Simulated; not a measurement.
# Sb2Te3, r2SCAN: a self-consistent calculation at fixed positions

Program: an electronic-structure code (development build), plane waves with its own PAW datasets. The cell is strained, with displaced atoms. It was generated, and needn't be a real material.

## Input

Lengths are in Å, energies in eV and positions fractional. Keys for the starting density, mixing and convergence are left out.

```yaml
crystal:
  lattice:
    - [2.032809, 3.539624, -0.011699]
    - [-2.154769, 3.610038, -0.003148]
    - [0.020295, -2.403631, 10.088955]
  atoms:
    - { symbol: Sb, position: [0.322365, 0.401628, 0.179951] }
    - { symbol: Sb, position: [0.590736, 0.698058, 0.840586] }
    - { symbol: Te, position: [0.885994, 0.660762, 0.387543] }
    - { symbol: Te, position: [0.315743, 0.147589, 0.63524] }
    - { symbol: Te, position: [0.893852, 0.967901, 0.984497] }
kpoints:
  mp_grid: { grid: [5, 5, 2], shift: [0.0, 0.0, 0.5] }
magnetization:
  spin_polarized: false
scf:
  occupations: { method: fermi_dirac, width: 0.0609 }
  lower_state_search: "off"
hamiltonian:
  pseudopotentials: { kind: paw }
  xc: r2scan
basis:
  ecutwfc: 500
```

## Result

- Free energy: -33979.2895 eV per cell, -6795.8579 eV per atom (its zero depends on the PAW datasets)
- Energy extrapolated to zero smearing: -33979.2819 eV per cell
- Valence electrons: 78
- k-points at the start of the run: 25
- Spin: not polarised

Electrons near each atom are the smooth valence density's integral over a sphere (radii in Å: Sb 1.40, Te 1.40). The spheres may overlap, only waves up to 11 Å⁻¹ are summed, and the values aren't ionic charges.

| Atom | Electrons |
|---|---|
| Sb 1 | 12.97 |
| Sb 2 | 13.43 |
| Te 3 | 13.99 |
| Te 4 | 14.01 |
| Te 5 | 14.49 |

Long-wave Fourier components of the smooth valence density, as the integral over the cell of the density times exp(-iG·r), in electrons:

| h k l | d, Å | Re | Im |
|---|---|---|---|
| 0 0 1 | 10.084 | 7.12 | 2.15 |
| 0 0 2 | 5.042 | 0.23 | 4.08 |
| 0 1 0 | 3.640 | -0.12 | 6.35 |
| 0 1 -1 | 3.562 | 6.40 | -10.6 |
| 1 1 -1 | 3.550 | -0.69 | 7.37 |
| 1 0 0 | 3.533 | -0.67 | 0.32 |
| 1 1 0 | 3.474 | -17.4 | 8.78 |
| 1 0 -1 | 3.469 | 0.05 | 17.2 |
| 0 0 3 | 3.361 | 4.94 | 3.66 |
| 0 1 1 | 3.301 | 3.86 | 16.8 |
| 1 1 -2 | 3.236 | -0.79 | 5.61 |
| 1 0 1 | 3.214 | -2.65 | -3.70 |
| 0 1 -2 | 3.134 | 42.0 | 9.94 |
| 1 0 -2 | 3.076 | 41.4 | 2.50 |

This state isn't known to be the ground state.
